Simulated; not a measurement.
# C2Cu4F2, PBE +U: a self-consistent calculation at fixed positions

Program: an electronic-structure code (development build), plane waves with its own PAW datasets. The cell is a known structure type with other elements put in, at an estimated volume. It was generated, and needn't be a real material.

## Input

Lengths are in Å, energies in eV and positions fractional. Keys for the starting density, mixing and convergence are left out.

```yaml
crystal:
  lattice:
    - [0.0, 3.97297222, 0.0]
    - [3.97297222, 0.0, 0.0]
    - [1.98648661, 1.98648661, -4.76547891]
  atoms:
    - { symbol: C, position: [0.5, 0.5, 0.0] }
    - { symbol: C, position: [0.25, 0.75, 0.5] }
    - { symbol: Cu, position: [0.1595, 0.1595, 0.681] }
    - { symbol: Cu, position: [0.9095, 0.4095, 0.181] }
    - { symbol: Cu, position: [0.5905, 0.0905, 0.819] }
    - { symbol: Cu, position: [0.8405, 0.8405, 0.319] }
    - { symbol: F, position: [0.0, 0.0, 0.0] }
    - { symbol: F, position: [0.75, 0.25, 0.5] }
kpoints:
  mp_grid: { grid: [5, 5, 4], shift: [0.5, 0.5, 0.5] }
magnetization:
  spin_polarized: true
scf:
  occupations: { method: fermi_dirac }
hamiltonian:
  pseudopotentials: { kind: paw }
  xc: pbe
  hubbard:
    projectors: all-electron-ortho-atomic
    sites: [{ species: Cu, l: d, u_eff: 5.49 }]
    double_counting: amf
basis:
  ecutwfc: 420
```

## Result

- Free energy: -28594.4278 eV per cell, -3574.3035 eV per atom (its zero depends on the PAW datasets)
- Energy extrapolated to zero smearing: -28594.3375 eV per cell
- Valence electrons: 98
- k-points at the start of the run: 30
- Spin: collinear, with every site's spin moment under 0.01 μB

Electrons near each atom are the smooth valence density's integral over a sphere (radii in Å: C 1.06, Cu 1.40, F 0.96). The spheres may overlap, only waves up to 11 Å⁻¹ are summed, and the values aren't ionic charges.

| Atom | Electrons |
|---|---|
| C 1 | 3.36 |
| C 2 | 3.36 |
| Cu 3 | 20.90 |
| Cu 4 | 20.90 |
| Cu 5 | 20.90 |
| Cu 6 | 20.90 |
| F 7 | 7.45 |
| F 8 | 7.45 |

Long-wave Fourier components of the smooth valence density, as its integral over the cell times exp(-iG·r), in electrons:

| h k l | d, Å | Re | Im |
|---|---|---|---|
| 0 1 1 | 3.667 | 19.9 | 19.9 |
| 1 0 1 | 3.667 | 19.9 | -19.9 |
| 0 1 0 | 3.667 | 19.9 | -19.9 |
| 1 0 0 | 3.667 | 19.9 | 19.9 |
| 0 1 2 | 2.481 | -23.1 | 23.1 |
| 0 1 -1 | 2.481 | -23.1 | -23.1 |
| 1 0 2 | 2.481 | -23.1 | -23.1 |
| 1 0 -1 | 2.481 | -23.1 | 23.1 |
| 1 1 0 | 2.420 | -9.05 | 0.00 |
| 1 -1 1 | 2.420 | -9.05 | 0.00 |
| 1 -1 -1 | 2.420 | -9.05 | 0.00 |
| 1 1 2 | 2.420 | -9.05 | 0.00 |
| 0 0 2 | 2.383 | -20.8 | 0.00 |
| 0 2 1 | 1.986 | 55.1 | 0.00 |

This state isn't known to be the ground state.
